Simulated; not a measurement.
# S4Ca2Ni2, a composed functional: a self-consistent calculation at fixed positions

Program: an electronic-structure code (development build), plane waves with its own PAW datasets. The cell is a known structure type with other elements put in, then strained and with its atoms displaced. It was generated, and needn't be a real material.

## Input

Lengths are in Å, energies in eV and positions fractional. Keys for the starting density, mixing and convergence are left out.

```yaml
crystal:
  lattice:
    - [4.240428, -0.02206, 0.013911]
    - [-0.02206, 4.289121, -0.0246]
    - [0.027926, -0.049383, 8.424857]
  atoms:
    - { symbol: S, position: [0.726206, 0.269178, 0.481743] }
    - { symbol: S, position: [0.270208, 0.74957, 0.499857] }
    - { symbol: S, position: [0.204984, 0.272197, 0.17146] }
    - { symbol: S, position: [0.751658, 0.737412, 0.822156] }
    - { symbol: Ca, position: [0.262412, 0.223251, 0.783687] }
    - { symbol: Ca, position: [0.729662, 0.743784, 0.20794] }
    - { symbol: Ni, position: [0.251314, 0.257987, 0.402812] }
    - { symbol: Ni, position: [0.729419, 0.728042, 0.599538] }
kpoints:
  mp_grid: { grid: [4, 4, 2], shift: [0.5, 0.0, 0.5] }
magnetization:
  spin_polarized: false
scf:
  occupations: { method: methfessel_paxton, width: 0.0559 }
  lower_state_search: "off"
hamiltonian:
  pseudopotentials: { kind: paw }
  xc: { exchange: { rpbe: 0.14, b88: 0.86 }, correlation: lyp }
basis:
  ecutwfc: 420
```

## Result

- Free energy: -18974.0001 eV per cell, -2371.7500 eV per atom (its zero depends on the PAW datasets)
- Energy extrapolated to zero smearing: -18973.9996 eV per cell
- Valence electrons: 80
- k-points at the start of the run: 16
- Spin: not polarised

Electrons near each atom are the smooth valence density's integral over a sphere (radii in Å: S 1.32, Ca 1.40, Ni 1.38). The spheres may overlap, only waves up to 11 Å⁻¹ are summed, and the values aren't ionic charges.

| Atom | Electrons |
|---|---|
| S 1 | 5.63 |
| S 2 | 5.61 |
| S 3 | 5.65 |
| S 4 | 5.80 |
| Ca 5 | 8.32 |
| Ca 6 | 8.33 |
| Ni 7 | 18.52 |
| Ni 8 | 18.59 |

Long-wave Fourier components of the smooth valence density, as its integral over the cell times exp(-iG·r), in electrons:

| h k l | d, Å | Re | Im |
|---|---|---|---|
| 0 0 1 | 8.424 | -29.7 | -0.21 |
| 0 1 0 | 4.289 | -3.41 | 0.03 |
| 1 0 0 | 4.240 | -3.49 | -0.02 |
| 0 0 2 | 4.212 | 0.73 | -0.13 |
| 0 1 -1 | 3.840 | 14.1 | -0.43 |
| 0 1 1 | 3.804 | -9.00 | 1.25 |
| 1 0 1 | 3.797 | -7.71 | -1.05 |
| 1 0 -1 | 3.778 | 13.4 | 2.11 |
| 1 -1 0 | 3.031 | 38.3 | 0.06 |
| 0 1 -2 | 3.023 | -28.3 | -2.04 |
| 1 1 0 | 3.000 | -37.8 | -5.08 |
| 1 0 2 | 2.998 | 25.0 | 0.57 |
| 0 1 2 | 2.988 | 25.3 | 1.37 |
| 1 0 -2 | 2.979 | -26.4 | -1.46 |

This state isn't known to be the ground state.
